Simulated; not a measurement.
# Na3O6, a composed functional: a self-consistent calculation at fixed positions

Program: an electronic-structure code (development build), plane waves with its own PAW datasets. The system is an isolated atom, molecule or cluster in a periodic box.

## Input

Lengths are in Å, energies in eV and positions fractional. Keys for the starting density, mixing and convergence are left out.

```yaml
crystal:
  lattice:
    - [15.198081, 0.0, 0.0]
    - [0.0, 15.198081, 0.0]
    - [0.0, 0.0, 15.198081]
  atoms:
    - { symbol: Na, position: [0.31201042, 0.5, 0.5] }
    - { symbol: O, position: [0.5, 0.48374689, 0.34268448] }
    - { symbol: Na, position: [0.5, 0.5, 0.5] }
    - { symbol: O, position: [0.40600521, 0.381227276, 0.5] }
    - { symbol: O, position: [0.5, 0.48374689, 0.65731552] }
    - { symbol: O, position: [0.40600521, 0.627107652, 0.5] }
    - { symbol: Na, position: [0.68798958, 0.5, 0.5] }
    - { symbol: O, position: [0.59399479, 0.381227276, 0.5] }
    - { symbol: O, position: [0.59399479, 0.627107652, 0.5] }
kpoints:
  mp_grid: { grid: [1, 1, 1], shift: [0, 0, 0] }
magnetization:
  spin_polarized: false
scf:
  occupations: { method: methfessel_paxton, width: 0.014 }
hamiltonian:
  pseudopotentials: { kind: paw }
  xc:
    exchange: pbe
    correlation: pbe
    exx: [{ coeff: 0.163, omega: 0.567 }, { coeff: 0.066 }]
basis:
  ecutwfc: 420
```

## Result

- Free energy: -7831.1675 eV per cell, -870.1297 eV per atom (its zero depends on the PAW datasets)
- Valence electrons: 63
- k-points at the start of the run: 1
- Spin: not polarised

Electrons near each atom are the smooth valence density's integral over a sphere (radii in Å: Na 1.40, O 0.95). The spheres may overlap, only waves up to 11 Å⁻¹ are summed, and the values aren't ionic charges.

| Atom | Electrons |
|---|---|
| Na 1 | 8.19 |
| O 2 | 5.13 |
| Na 3 | 8.46 |
| O 4 | 5.20 |
| O 5 | 5.13 |
| O 6 | 5.19 |
| Na 7 | 8.19 |
| O 8 | 5.20 |
| O 9 | 5.19 |

Long-wave Fourier components of the smooth valence density, as its integral over the cell times exp(-iG·r), in electrons:

| h k l | d, Å | Re | Im |
|---|---|---|---|
| 0 0 1 | 15.198 | -56.6 | 0.00 |
| 0 1 0 | 15.198 | -54.9 | -0.78 |
| 1 0 0 | 15.198 | -47.9 | 0.00 |
| 0 1 1 | 10.747 | 48.7 | 0.21 |
| 0 1 -1 | 10.747 | 48.7 | 0.21 |
| 1 0 1 | 10.747 | 41.7 | 0.00 |
| 1 0 -1 | 10.747 | 41.7 | 0.00 |
| 1 1 0 | 10.747 | 41.3 | 0.84 |
| 1 -1 0 | 10.747 | 41.3 | -0.84 |
| 1 1 1 | 8.775 | -35.3 | -0.28 |
| 1 1 -1 | 8.775 | -35.3 | -0.28 |
| 1 -1 1 | 8.775 | -35.3 | 0.28 |
| 1 -1 -1 | 8.775 | -35.3 | 0.28 |
| 0 0 2 | 7.599 | 43.2 | 0.00 |

This state isn't known to be the ground state.
